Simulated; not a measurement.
# PdLi2O2, B3LYP: a self-consistent calculation at fixed positions

Program: an electronic-structure code (development build), plane waves with its own PAW datasets. The cell is strained, with displaced atoms. It was generated, and needn't be a real material.

## Input

Lengths are in Å, energies in eV and positions fractional. Keys for the starting density, mixing and convergence are left out.

```yaml
crystal:
  lattice:
    - [0.054739, 2.919083, 0.037328]
    - [3.773925, 0.068814, -0.004504]
    - [1.919964, 1.435265, -4.506264]
  atoms:
    - { symbol: Pd, position: [0.986915, 0.989169, 0.011456], spin: 1.0 }
    - { symbol: Li, position: [0.261698, 0.272767, 0.48233] }
    - { symbol: Li, position: [0.747927, 0.741581, 0.506013] }
    - { symbol: O, position: [0.671503, 0.167844, 0.68901] }
    - { symbol: O, position: [0.314371, 0.869403, 0.276175] }
kpoints:
  mp_grid: { grid: [4, 3, 2], shift: [0, 0, 0] }
magnetization:
  spin_polarized: true
scf:
  occupations: { method: fermi_dirac }
hamiltonian:
  pseudopotentials: { kind: paw }
  xc: b3lyp
basis:
  ecutwfc: 420
```

## Result

The hybrid ran on the mesh above. Its free energy and density were then corrected to a 6×5×4 mesh, by adding the change that a BLYP run showed between the two meshes.

- Free energy: -8536.0105 eV per cell, -1707.2021 eV per atom (its zero depends on the PAW datasets)
- Valence electrons: 36
- k-points at the start of the run: 14
- Spin: collinear, with every site's spin moment under 0.01 μB

Electrons near each atom are the smooth valence density's integral over a sphere (radii in Å: Pd 1.40, Li 1.40, O 0.95). The spheres may overlap, only waves up to 11 Å⁻¹ are summed, and the values aren't ionic charges.

| Atom | Electrons |
|---|---|
| Pd 1 | 18.07 |
| Li 2 | 4.67 |
| Li 3 | 4.56 |
| O 4 | 5.81 |
| O 5 | 5.93 |

Long-wave Fourier components of the smooth valence density, as the integral over the cell of the density times exp(-iG·r), in electrons:

| h k l | d, Å | Re | Im |
|---|---|---|---|
| 0 0 1 | 4.521 | 7.02 | -1.50 |
| 0 1 1 | 3.485 | 18.9 | -0.06 |
| 0 1 0 | 3.477 | 18.1 | 0.17 |
| 1 0 0 | 2.797 | 7.13 | 0.77 |
| 1 0 1 | 2.755 | 4.44 | -0.88 |
| 0 1 2 | 2.358 | 2.37 | -1.41 |
| 0 1 -1 | 2.351 | 2.75 | 2.83 |
| 1 1 1 | 2.350 | 5.22 | 0.33 |
| 1 -1 0 | 2.267 | 5.13 | -0.97 |
| 0 0 2 | 2.261 | 6.14 | -2.38 |
| 1 0 -1 | 2.124 | 15.1 | 0.85 |
| 1 1 0 | 2.101 | 7.97 | 1.22 |
| 1 0 2 | 2.070 | 13.6 | 0.96 |
| 1 1 2 | 2.069 | 5.21 | 0.15 |

This state isn't known to be the ground state.
